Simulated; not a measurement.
# As6Sb4Rh4, a composed functional +U: a self-consistent calculation at fixed positions

Program: an electronic-structure code (development build), plane waves with its own PAW datasets. The cell is a stack of two films. It was generated, and needn't be a real material.

## Input

Lengths are in Å, energies in eV and positions fractional. Keys for the starting density, mixing and convergence are left out.

```yaml
crystal:
  lattice:
    - [3.631506, 0.023851, 0.042322]
    - [-0.9028, 5.839132, 0.018704]
    - [0.147884, 0.064598, 12.646855]
  atoms:
    - { symbol: As, position: [0.911611, 0.889818, 0.128755] }
    - { symbol: As, position: [0.403487, 0.033279, 0.388241] }
    - { symbol: Sb, position: [0.247517, 0.624467, 0.07701] }
    - { symbol: Sb, position: [0.836393, 0.70437, 0.316396] }
    - { symbol: Sb, position: [0.486564, 0.1939, 0.186821] }
    - { symbol: Sb, position: [0.030407, 0.287262, 0.451477] }
    - { symbol: Rh, position: [0.21797, 0.254751, 0.704151] }
    - { symbol: Rh, position: [0.724462, 0.738259, 0.886813] }
    - { symbol: Rh, position: [0.229719, 0.320001, 0.91743] }
    - { symbol: Rh, position: [0.689719, 0.850553, 0.674387] }
    - { symbol: As, position: [0.264757, 0.623335, 0.774382] }
    - { symbol: As, position: [0.741299, 0.107534, 0.80985] }
    - { symbol: As, position: [0.246029, 0.96164, 0.575713] }
    - { symbol: As, position: [0.75078, 0.490338, 0.608212] }
kpoints:
  mp_grid: { grid: [5, 3, 2], shift: [0.0, 0.0, 0.5] }
magnetization:
  spin_polarized: false
scf:
  occupations: { method: fermi_dirac, width: 0.0219 }
  lower_state_search: "off"
hamiltonian:
  pseudopotentials: { kind: paw }
  xc: { exchange: r2scan, correlation: pbesol }
  hubbard:
    projectors: all-electron-ortho-atomic
    sites: [{ species: Rh, l: d, u_eff: 0.52 }]
basis:
  ecutwfc: 500
```

## Result

- Free energy: -80939.8393 eV per cell, -5781.4171 eV per atom (its zero depends on the PAW datasets)
- Energy extrapolated to zero smearing: -80939.8335 eV per cell
- Valence electrons: 218
- k-points at the start of the run: 15
- Spin: not polarised

Electrons near each atom are the smooth valence density's integral over a sphere (radii in Å: As 1.40, Sb 1.40, Rh 1.40). The spheres may overlap, only waves up to 11 Å⁻¹ are summed, and the values aren't ionic charges.

| Atom | Electrons |
|---|---|
| As 1 | 14.61 |
| As 2 | 14.55 |
| Sb 3 | 13.38 |
| Sb 4 | 13.10 |
| Sb 5 | 13.14 |
| Sb 6 | 13.38 |
| Rh 7 | 16.86 |
| Rh 8 | 16.49 |
| Rh 9 | 16.24 |
| Rh 10 | 17.13 |
| As 11 | 14.81 |
| As 12 | 14.76 |
| As 13 | 14.71 |
| As 14 | 14.35 |

Eigenvalues of the Hubbard occupation matrices (for one spin):

- Rh 7 4d: 0.73 0.75 0.85 0.91 0.95
- Rh 8 4d: 0.75 0.76 0.88 0.91 0.94
- Rh 9 4d: 0.77 0.79 0.82 0.92 0.95
- Rh 10 4d: 0.74 0.77 0.88 0.89 0.93

Long-wave Fourier components of the smooth valence density, as its integral over the cell times exp(-iG·r), in electrons:

| h k l | d, Å | Re | Im |
|---|---|---|---|
| 0 0 1 | 12.644 | -4.42 | 35.8 |
| 0 0 2 | 6.322 | -21.8 | -6.40 |
| 0 1 0 | 5.845 | 13.4 | 4.39 |
| 0 1 1 | 5.325 | -10.5 | 2.28 |
| 0 1 -1 | 5.285 | -16.6 | 22.0 |
| 0 1 2 | 4.313 | 2.98 | -9.13 |
| 0 1 -2 | 4.271 | -17.7 | -1.58 |
| 0 0 3 | 4.215 | -4.26 | -9.60 |
| 1 0 0 | 3.592 | 1.65 | -5.33 |
| 1 0 1 | 3.478 | -0.97 | -4.52 |
| 0 1 3 | 3.435 | -11.0 | 5.63 |
| 1 0 -1 | 3.433 | -1.30 | 1.55 |
| 0 1 -3 | 3.402 | -8.36 | 21.6 |
| 1 -1 0 | 3.282 | 21.7 | 5.65 |

This state isn't known to be the ground state.
